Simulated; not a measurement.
# S2CuSc, a composed functional: a self-consistent calculation at fixed positions

Program: an electronic-structure code (development build), plane waves with its own PAW datasets. The cell is strained, with displaced atoms. It was generated, and needn't be a real material.

## Input

Lengths are in Å, energies in eV and positions fractional. Keys for the starting density, mixing and convergence are left out.

```yaml
crystal:
  lattice:
    - [1.903386, 3.207786, -0.123204]
    - [-1.974387, 3.248778, -0.004685]
    - [-0.193589, -0.120606, 6.277257]
  atoms:
    - { symbol: S, position: [0.326579, 0.347894, 0.7889], spin: 0.0 }
    - { symbol: S, position: [0.679953, 0.679376, 0.27385], spin: 0.0 }
    - { symbol: Cu, position: [0.319459, 0.297837, 0.410919], spin: 1.0 }
    - { symbol: Sc, position: [0.01486, 0.002102, 0.978603], spin: 0.0 }
kpoints:
  mp_grid: { grid: [3, 3, 2], shift: [0, 0, 0] }
magnetization:
  spin_polarized: true
scf:
  occupations: { method: gaussian, width: 0.0477 }
hamiltonian:
  pseudopotentials: { kind: paw }
  xc:
    exchange: hjs_pbesol
    correlation: pbesol
    exx: { coeff: 0.239, omega: 0.238 }
basis:
  ecutwfc: 420
```

## Result

The hybrid ran on the mesh above. Its free energy and density were then corrected to a 6×5×3 mesh, by adding the change that a PBEsol run showed between the two meshes.

- Free energy: -10502.1199 eV per cell, -2625.5300 eV per atom (its zero depends on the PAW datasets)
- Valence electrons: 42
- k-points at the start of the run: 10
- Spin: collinear, with every site's spin moment under 0.01 μB

Electrons near each atom are the smooth valence density's integral over a sphere (radii in Å: S 1.32, Cu 1.40, Sc 1.40). The spheres may overlap, only waves up to 11 Å⁻¹ are summed, and the values aren't ionic charges.

| Atom | Electrons |
|---|---|
| S 1 | 5.48 |
| S 2 | 5.44 |
| Cu 3 | 18.65 |
| Sc 4 | 9.44 |

Long-wave Fourier components of the smooth valence density, as the integral over the cell of the density times exp(-iG·r), in electrons:

| h k l | d, Å | Re | Im |
|---|---|---|---|
| 0 0 1 | 6.265 | -5.38 | -8.26 |
| 0 1 0 | 3.354 | -0.94 | -14.4 |
| 1 0 0 | 3.286 | -2.54 | -14.3 |
| 1 1 0 | 3.226 | -7.90 | 9.77 |
| 0 0 2 | 3.132 | 7.50 | 17.3 |
| 1 0 -1 | 3.002 | 13.5 | 5.66 |
| 0 1 1 | 2.998 | 6.65 | 13.6 |
| 0 1 -1 | 2.917 | 12.5 | 8.01 |
| 1 1 -1 | 2.916 | 13.8 | -14.9 |
| 1 0 1 | 2.826 | 8.07 | 13.4 |
| 1 1 1 | 2.822 | 16.0 | -1.09 |
| 1 0 -2 | 2.355 | -7.34 | -1.58 |
| 0 1 2 | 2.328 | 15.7 | -8.23 |
| 1 1 -2 | 2.293 | 9.78 | 10.8 |

This state isn't known to be the ground state.
